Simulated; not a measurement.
# Rh2MnSn, a composed functional: a self-consistent calculation at fixed positions

Program: an electronic-structure code (development build), plane waves with its own PAW datasets. The cell matches entry 1539535 of the Crystallography Open Database, at 0.963 times its volume per atom.

## Input

Lengths are in Å, energies in eV and positions fractional. Keys for the starting density, mixing and convergence are left out.

```yaml
crystal:
  lattice:
    - [0.0, 3.08244263, 3.08244263]
    - [3.08244263, 0.0, 3.08244263]
    - [3.08244263, 3.08244263, 0.0]
  atoms:
    - { symbol: Rh, position: [0.25, 0.25, 0.25] }
    - { symbol: Rh, position: [0.75, 0.75, 0.75] }
    - { symbol: Mn, position: [0.0, 0.0, 0.0] }
    - { symbol: Sn, position: [0.5, 0.5, 0.5] }
kpoints:
  mp_grid: { grid: [5, 5, 5], shift: [0.0, 0.0, 0.0] }
magnetization:
  spin_polarized: false
scf:
  occupations: { method: cold, width: 0.0553 }
  lower_state_search: "off"
hamiltonian:
  pseudopotentials: { kind: paw }
  xc: { exchange: r2scan, correlation: pbe }
basis:
  ecutwfc: 500
```

## Result

- Free energy: -22770.5887 eV per cell, -5692.6472 eV per atom (its zero depends on the PAW datasets)
- Energy extrapolated to zero smearing: -22770.5890 eV per cell
- Valence electrons: 63
- k-points at the start of the run: 10
- Spin: not polarised

Electrons near each atom are the smooth valence density's integral over a sphere (radii in Å: Rh 1.40, Mn 1.40, Sn 1.40). The spheres may overlap, only waves up to 11 Å⁻¹ are summed, and the values aren't ionic charges.

| Atom | Electrons |
|---|---|
| Rh 1 | 16.46 |
| Rh 2 | 16.46 |
| Mn 3 | 14.54 |
| Sn 4 | 12.57 |

Long-wave Fourier components of the smooth valence density, as its integral over the cell times exp(-iG·r), in electrons:

| h k l | d, Å | Re | Im |
|---|---|---|---|
| 0 0 1 | 3.559 | 2.15 | 0.00 |
| 0 1 0 | 3.559 | 2.15 | 0.00 |
| 1 0 0 | 3.559 | 2.15 | 0.00 |
| 1 1 1 | 3.559 | 2.15 | 0.00 |
| 0 1 1 | 3.082 | -3.05 | 0.00 |
| 1 0 1 | 3.082 | -3.05 | 0.00 |
| 1 1 0 | 3.082 | -3.05 | 0.00 |
| 0 1 -1 | 2.180 | 29.1 | 0.00 |
| 1 0 -1 | 2.180 | 29.1 | 0.00 |
| 1 1 2 | 2.180 | 29.1 | 0.00 |
| 1 -1 0 | 2.180 | 29.1 | 0.00 |
| 1 2 1 | 2.180 | 29.1 | 0.00 |
| 2 1 1 | 2.180 | 29.1 | 0.00 |
| 0 1 2 | 1.859 | 2.22 | 0.00 |

This state isn't known to be the ground state.
